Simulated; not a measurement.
# Ho3Zn11, PBE: a self-consistent calculation at fixed positions

Program: an electronic-structure code (development build), plane waves with its own PAW datasets. The cell is a known structure type with other elements put in, at an estimated volume. It was generated, and needn't be a real material.

## Input

Lengths are in Å, energies in eV and positions fractional. Keys for the starting density, mixing and convergence are left out.

```yaml
crystal:
  lattice:
    - [-2.21579, 6.544171, 4.429577]
    - [4.431581, 0.0, 0.0]
    - [2.21579, 6.544171, -4.429577]
  atoms:
    - { symbol: Ho, position: [0.0, 0.0, 0.0] }
    - { symbol: Zn, position: [0.5, 0.5, 0.5] }
    - { symbol: Ho, position: [0.295, 0.0, 0.295] }
    - { symbol: Ho, position: [0.705, 0.0, 0.705] }
    - { symbol: Zn, position: [0.42, 0.287, 0.846] }
    - { symbol: Zn, position: [0.154, 0.287, 0.58] }
    - { symbol: Zn, position: [0.58, 0.713, 0.154] }
    - { symbol: Zn, position: [0.846, 0.713, 0.42] }
    - { symbol: Zn, position: [0.694, 0.354, 0.986] }
    - { symbol: Zn, position: [0.014, 0.354, 0.306] }
    - { symbol: Zn, position: [0.306, 0.646, 0.014] }
    - { symbol: Zn, position: [0.986, 0.646, 0.694] }
    - { symbol: Zn, position: [0.687, 0.187, 0.313] }
    - { symbol: Zn, position: [0.313, 0.813, 0.687] }
kpoints:
  mp_grid: { grid: [3, 5, 3], shift: [0.5, 0.5, 0.5] }
magnetization:
  spin_polarized: false
scf:
  occupations: { method: fermi_dirac }
  lower_state_search: "off"
hamiltonian:
  pseudopotentials: { kind: paw }
  xc: pbe
basis:
  ecutwfc: 420
```

## Result

- Free energy: -70464.9050 eV per cell, -5033.2075 eV per atom (its zero depends on the PAW datasets)
- Energy extrapolated to zero smearing: -70463.8334 eV per cell
- Valence electrons: 195
- k-points at the start of the run: 16
- Spin: not polarised

Electrons near each atom are the smooth valence density's integral over a sphere (radii in Å: Ho 1.40, Zn 1.40). The spheres may overlap, only waves up to 11 Å⁻¹ are summed, and the values aren't ionic charges.

| Atom | Electrons |
|---|---|
| Ho 1 | 18.90 |
| Zn 2 | 11.38 |
| Ho 3 | 18.99 |
| Ho 4 | 18.99 |
| Zn 5 | 11.34 |
| Zn 6 | 11.34 |
| Zn 7 | 11.34 |
| Zn 8 | 11.34 |
| Zn 9 | 11.42 |
| Zn 10 | 11.42 |
| Zn 11 | 11.42 |
| Zn 12 | 11.42 |
| Zn 13 | 11.28 |
| Zn 14 | 11.28 |

Long-wave Fourier components of the smooth valence density, as its integral over the cell times exp(-iG·r), in electrons:

| h k l | d, Å | Re | Im |
|---|---|---|---|
| 0 0 1 | 7.337 | -3.70 | 0.00 |
| 1 0 0 | 7.337 | -3.70 | 0.00 |
| 1 0 1 | 6.544 | -3.17 | 0.00 |
| 1 0 -1 | 4.430 | -0.17 | 0.00 |
| 0 1 1 | 4.197 | 2.66 | 0.00 |
| 1 -1 0 | 4.197 | 2.66 | 0.00 |
| 0 1 0 | 3.963 | 13.2 | 0.00 |
| 1 -1 -1 | 3.963 | 13.2 | 0.00 |
| 1 0 2 | 3.914 | 6.49 | 0.00 |
| 2 0 1 | 3.914 | 6.49 | 0.00 |
| 0 0 2 | 3.668 | -6.86 | 0.00 |
| 2 0 0 | 3.668 | -6.86 | 0.00 |
| 0 1 2 | 3.390 | -1.97 | 0.00 |
| 1 1 1 | 3.390 | -1.97 | 0.00 |

This state isn't known to be the ground state.
